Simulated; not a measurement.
# Er10Ru4, PBE: a self-consistent calculation at fixed positions

Program: an electronic-structure code (development build), plane waves with its own PAW datasets. The cell is a slab in vacuum. It was generated, and needn't be a real material.

## Input

Lengths are in Å, energies in eV and positions fractional. Keys for the starting density, mixing and convergence are left out.

```yaml
crystal:
  lattice:
    - [6.972146, 0.0, 0.0]
    - [0.178375, 6.198582, 0.0]
    - [0.0, 0.0, 19.583215]
  atoms:
    - { symbol: Er, position: [0.63118, 0.959709, 0.196244] }
    - { symbol: Er, position: [0.935235, 0.958119, 0.050254] }
    - { symbol: Er, position: [0.437744, 0.72091, 0.052085] }
    - { symbol: Er, position: [0.133208, 0.737932, 0.190803] }
    - { symbol: Ru, position: [0.982907, 0.130451, 0.205456] }
    - { symbol: Ru, position: [0.592668, 0.12207, 0.040286] }
    - { symbol: Ru, position: [0.089212, 0.544741, 0.039994] }
    - { symbol: Ru, position: [0.475396, 0.558481, 0.203116] }
    - { symbol: Er, position: [0.778785, 0.43114, 0.123004] }
    - { symbol: Er, position: [0.280293, 0.252888, 0.124311] }
    - { symbol: Er, position: [0.759296, 0.415053, 0.28858] }
    - { symbol: Er, position: [0.895727, 0.926139, 0.335945] }
    - { symbol: Er, position: [0.400153, 0.771591, 0.333518] }
    - { symbol: Er, position: [0.263698, 0.269192, 0.286976] }
kpoints:
  mp_grid: { grid: [3, 3, 1], shift: [0.0, 0.5, 0.0] }
magnetization:
  spin_polarized: false
scf:
  occupations: { method: fermi_dirac }
  lower_state_search: "off"
hamiltonian:
  pseudopotentials: { kind: paw }
  xc: pbe
basis:
  ecutwfc: 420
```

## Result

- Free energy: -144371.2849 eV per cell, -10312.2346 eV per atom (its zero depends on the PAW datasets)
- Energy extrapolated to zero smearing: -144368.5932 eV per cell
- Valence electrons: 284
- k-points at the start of the run: 5
- Spin: not polarised

Electrons near each atom are the smooth valence density's integral over a sphere (radii in Å: Er 1.40, Ru 1.40). The spheres may overlap, only waves up to 11 Å⁻¹ are summed, and the values aren't ionic charges.

| Atom | Electrons |
|---|---|
| Er 1 | 20.15 |
| Er 2 | 20.14 |
| Er 3 | 20.10 |
| Er 4 | 20.21 |
| Ru 5 | 15.38 |
| Ru 6 | 15.09 |
| Ru 7 | 15.07 |
| Ru 8 | 15.37 |
| Er 9 | 20.21 |
| Er 10 | 20.22 |
| Er 11 | 20.13 |
| Er 12 | 20.05 |
| Er 13 | 20.05 |
| Er 14 | 20.14 |

Long-wave Fourier components of the smooth valence density, as its integral over the cell times exp(-iG·r), in electrons:

| h k l | d, Å | Re | Im |
|---|---|---|---|
| 0 0 1 | 19.583 | 94.7 | -203 |
| 0 0 2 | 9.792 | -54.2 | -70.0 |
| 1 0 0 | 6.969 | -1.13 | 0.22 |
| 1 0 1 | 6.566 | -0.07 | 0.87 |
| 1 0 -1 | 6.566 | 0.63 | -2.13 |
| 0 0 3 | 6.528 | 24.9 | -13.9 |
| 0 1 0 | 6.199 | 8.52 | 8.36 |
| 0 1 1 | 5.910 | -2.62 | -5.37 |
| 0 1 -1 | 5.910 | -2.98 | 0.60 |
| 1 0 2 | 5.678 | -0.10 | 1.09 |
| 1 0 -2 | 5.678 | 3.78 | 1.10 |
| 0 1 2 | 5.237 | -7.63 | 22.3 |
| 0 1 -2 | 5.237 | 18.0 | 1.55 |
| 0 0 4 | 4.896 | 5.96 | -59.8 |

This state isn't known to be the ground state.
